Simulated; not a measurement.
# Ba16O16, PBE +U: a self-consistent calculation at fixed positions

Program: an electronic-structure code (development build), plane waves with its own PAW datasets. The cell is a crystal's, with a point defect. It was generated, and needn't be a real material.

## Input

Lengths are in Å, energies in eV and positions fractional. Keys for the starting density, mixing and convergence are left out.

```yaml
crystal:
  lattice:
    - [-5.50668707, 5.50668707, 5.50668707]
    - [5.50668707, -5.50668707, 5.50668707]
    - [5.50668707, 5.50668707, -5.50668707]
  atoms:
    - { symbol: Ba, position: [0.989543585, 0.989543585, 0.0] }
    - { symbol: Ba, position: [0.989543585, 0.25, 0.739543585] }
    - { symbol: Ba, position: [0.0, 0.5, 0.5] }
    - { symbol: Ba, position: [0.0, 0.75, 0.25] }
    - { symbol: Ba, position: [0.25, 0.989543585, 0.739543585] }
    - { symbol: Ba, position: [0.25, 0.25, 0.5] }
    - { symbol: Ba, position: [0.25, 0.510456415, 0.260456415] }
    - { symbol: Ba, position: [0.25, 0.75, 0.0] }
    - { symbol: Ba, position: [0.5, 0.0, 0.5] }
    - { symbol: Ba, position: [0.510456415, 0.25, 0.260456415] }
    - { symbol: Ba, position: [0.510456415, 0.510456415, 0.0] }
    - { symbol: Ba, position: [0.5, 0.75, 0.75] }
    - { symbol: Ba, position: [0.75, 0.0, 0.25] }
    - { symbol: Ba, position: [0.75, 0.25, 0.0] }
    - { symbol: Ba, position: [0.75, 0.5, 0.75] }
    - { symbol: Ba, position: [0.75, 0.75, 0.5] }
    - { symbol: O, position: [0.5, 0.5, 0.5] }
    - { symbol: O, position: [0.5, 0.75, 0.25] }
    - { symbol: O, position: [0.5, 0.0, 0.0] }
    - { symbol: O, position: [0.5, 0.25, 0.75] }
    - { symbol: O, position: [0.75, 0.5, 0.25] }
    - { symbol: O, position: [0.75, 0.75, 0.0] }
    - { symbol: O, position: [0.75, 0.0, 0.75] }
    - { symbol: O, position: [0.75, 0.25, 0.5] }
    - { symbol: O, position: [0.0, 0.5, 0.0] }
    - { symbol: O, position: [0.0, 0.75, 0.75] }
    - { symbol: O, position: [0.0, 0.0, 0.5] }
    - { symbol: O, position: [0.0, 0.25, 0.25] }
    - { symbol: O, position: [0.25, 0.5, 0.75] }
    - { symbol: O, position: [0.25, 0.75, 0.5] }
    - { symbol: O, position: [0.25, 0.0, 0.25] }
    - { symbol: O, position: [0.25, 0.25, 0.0], spin: 1.0 }
kpoints:
  mp_grid: { grid: [3, 3, 3], shift: [0.5, 0.5, 0.5] }
magnetization:
  spin_polarized: true
scf:
  occupations: { method: fermi_dirac, width: 0.0122 }
hamiltonian:
  pseudopotentials: { kind: paw }
  xc: pbe
  hubbard:
    projectors: all-electron-ortho-atomic
    sites: [{ species: O, l: p, u_eff: 5.04 }]
basis:
  ecutwfc: 420
total_charge: 1
```

## Result

- Free energy: -104301.6274 eV per cell, -3259.4259 eV per atom (its zero depends on the PAW datasets)
- Energy extrapolated to zero smearing: -104301.6274 eV per cell
- Valence electrons: 255
- k-points at the start of the run: 14 (the crystal's symmetry wasn't imposed)
- Spin: collinear

Electrons near each atom are the smooth valence density's integral over a sphere (radii in Å: Ba 1.40, O 0.95). The spheres may overlap, only waves up to 11 Å⁻¹ are summed, and the values aren't ionic charges. The spin moments are the program's own, from other spheres that don't overlap.

| Atom | Electrons | Spin moment, μB |
|---|---|---|
| Ba 1 | 7.40 | 0.00 |
| Ba 2 | 7.40 | 0.00 |
| Ba 3 | 7.40 | 0.00 |
| Ba 4 | 7.40 | 0.00 |
| Ba 5 | 7.40 | 0.00 |
| Ba 6 | 7.40 | 0.00 |
| Ba 7 | 7.40 | 0.00 |
| Ba 8 | 7.40 | 0.00 |
| Ba 9 | 7.40 | 0.00 |
| Ba 10 | 7.40 | 0.00 |
| Ba 11 | 7.40 | 0.00 |
| Ba 12 | 7.40 | 0.00 |
| Ba 13 | 7.40 | 0.00 |
| Ba 14 | 7.40 | 0.00 |
| Ba 15 | 7.40 | 0.00 |
| Ba 16 | 7.40 | 0.00 |
| O 17 | 5.66 | 0.00 |
| O 18 | 5.66 | 0.00 |
| O 19 | 5.66 | 0.00 |
| O 20 | 5.66 | 0.00 |
| O 21 | 5.66 | 0.00 |
| O 22 | 5.68 | 0.01 |
| O 23 | 5.66 | 0.00 |
| O 24 | 5.68 | 0.01 |
| O 25 | 5.66 | 0.00 |
| O 26 | 5.66 | 0.00 |
| O 27 | 5.66 | 0.00 |
| O 28 | 5.66 | 0.00 |
| O 29 | 5.66 | 0.00 |
| O 30 | 5.68 | 0.01 |
| O 31 | 5.66 | 0.00 |
| O 32 | 5.43 | 0.91 |

Long-wave Fourier components of the smooth valence density, as its integral over the cell times exp(-iG·r), in electrons:

| h k l | d, Å | Re | Im |
|---|---|---|---|
| 1 0 0 | 7.788 | 0.00 | 2.39 |
| 0 0 1 | 7.788 | -2.39 | 0.00 |
| 0 1 0 | 7.788 | 0.00 | 2.37 |
| 0 1 -1 | 7.788 | 0.00 | 2.37 |
| 1 0 -1 | 7.788 | 0.00 | 2.39 |
| 1 -1 0 | 7.788 | -2.37 | 0.00 |
| 1 1 -1 | 5.507 | 0.35 | 0.00 |
| 1 -1 1 | 5.507 | -0.35 | 0.00 |
| 1 -1 -1 | 5.507 | -0.35 | 0.00 |
| 1 1 0 | 4.496 | 1.74 | 0.00 |
| 1 0 1 | 4.496 | 0.00 | 1.77 |
| 0 1 1 | 4.496 | 0.00 | 1.74 |
| 0 1 -2 | 4.496 | 0.00 | 1.74 |
| 0 2 -1 | 4.496 | 1.66 | 0.00 |

This state isn't known to be the ground state.
